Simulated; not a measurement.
# Mn6ZrGe6, a composed functional: a self-consistent calculation at fixed positions

Program: an electronic-structure code (development build), plane waves with its own PAW datasets. The cell is a crystal's, with a point defect. It was generated, and needn't be a real material.

## Input

Lengths are in Å, energies in eV and positions fractional. Keys for the starting density, mixing and convergence are left out.

```yaml
crystal:
  lattice:
    - [2.600181, 4.358516, -0.039707]
    - [-2.529423, 4.317664, 0.047514]
    - [-0.137463, 0.007104, 7.968831]
  atoms:
    - { symbol: Mn, position: [0.523527, 0.488351, 0.263233] }
    - { symbol: Mn, position: [0.479286, 0.978002, 0.232396] }
    - { symbol: Zr, position: [0.000188, 0.517864, 0.236728] }
    - { symbol: Mn, position: [0.003218, 0.506907, 0.764693] }
    - { symbol: Mn, position: [0.537808, 0.018099, 0.756859] }
    - { symbol: Mn, position: [0.467541, 0.509133, 0.728176] }
    - { symbol: Ge, position: [0.305954, 0.331278, 0.484133] }
    - { symbol: Ge, position: [0.657066, 0.62404, 0.507296] }
    - { symbol: Mn, position: [0.049297, 0.016569, 0.515] }
    - { symbol: Ge, position: [0.993549, 0.954118, 0.153155] }
    - { symbol: Ge, position: [0.01982, 0.973982, 0.845136] }
    - { symbol: Ge, position: [0.300957, 0.376105, 0.017355] }
    - { symbol: Ge, position: [0.684185, 0.672184, 0.998595] }
kpoints:
  mp_grid: { grid: [4, 4, 3], shift: [0.0, 0.0, 0.5] }
magnetization:
  spin_polarized: false
scf:
  occupations: { method: fermi_dirac, width: 0.0314 }
  lower_state_search: "off"
hamiltonian:
  pseudopotentials: { kind: paw }
  xc: { exchange: r2scan, correlation: pbesol }
basis:
  ecutwfc: 500
```

## Result

- Free energy: -53487.5865 eV per cell, -4114.4297 eV per atom (its zero depends on the PAW datasets)
- Energy extrapolated to zero smearing: -53487.5630 eV per cell
- Valence electrons: 186
- k-points at the start of the run: 26
- Spin: not polarised

Electrons near each atom are the smooth valence density's integral over a sphere (radii in Å: Mn 1.40, Zr 1.40, Ge 1.40). The spheres may overlap, only waves up to 11 Å⁻¹ are summed, and the values aren't ionic charges.

| Atom | Electrons |
|---|---|
| Mn 1 | 15.24 |
| Mn 2 | 15.16 |
| Zr 3 | 11.28 |
| Mn 4 | 15.02 |
| Mn 5 | 14.89 |
| Mn 6 | 15.10 |
| Ge 7 | 13.53 |
| Ge 8 | 13.52 |
| Mn 9 | 14.26 |
| Ge 10 | 13.49 |
| Ge 11 | 13.25 |
| Ge 12 | 13.64 |
| Ge 13 | 13.55 |

Long-wave Fourier components of the smooth valence density, as the integral over the cell of the density times exp(-iG·r), in electrons:

| h k l | d, Å | Re | Im |
|---|---|---|---|
| 0 0 1 | 7.965 | 2.10 | 2.75 |
| 1 0 0 | 4.445 | -12.0 | -6.04 |
| 0 1 0 | 4.383 | -13.7 | 5.55 |
| 1 1 0 | 4.338 | -7.96 | 1.50 |
| 0 0 2 | 3.983 | -19.3 | -5.42 |
| 1 0 -1 | 3.930 | 6.54 | -1.95 |
| 0 1 1 | 3.890 | 4.10 | 6.56 |
| 1 0 1 | 3.835 | 4.87 | 10.0 |
| 1 1 1 | 3.813 | -11.5 | 9.02 |
| 1 1 -1 | 3.806 | -2.93 | 11.9 |
| 0 1 -1 | 3.792 | 2.56 | 9.68 |
| 1 0 -2 | 3.009 | 11.6 | -6.02 |
| 0 1 2 | 2.993 | -0.80 | -5.31 |
| 1 1 2 | 2.937 | 0.94 | -11.9 |

This state isn't known to be the ground state. Spin polarisation was switched off, and a magnetic state may lie much lower.
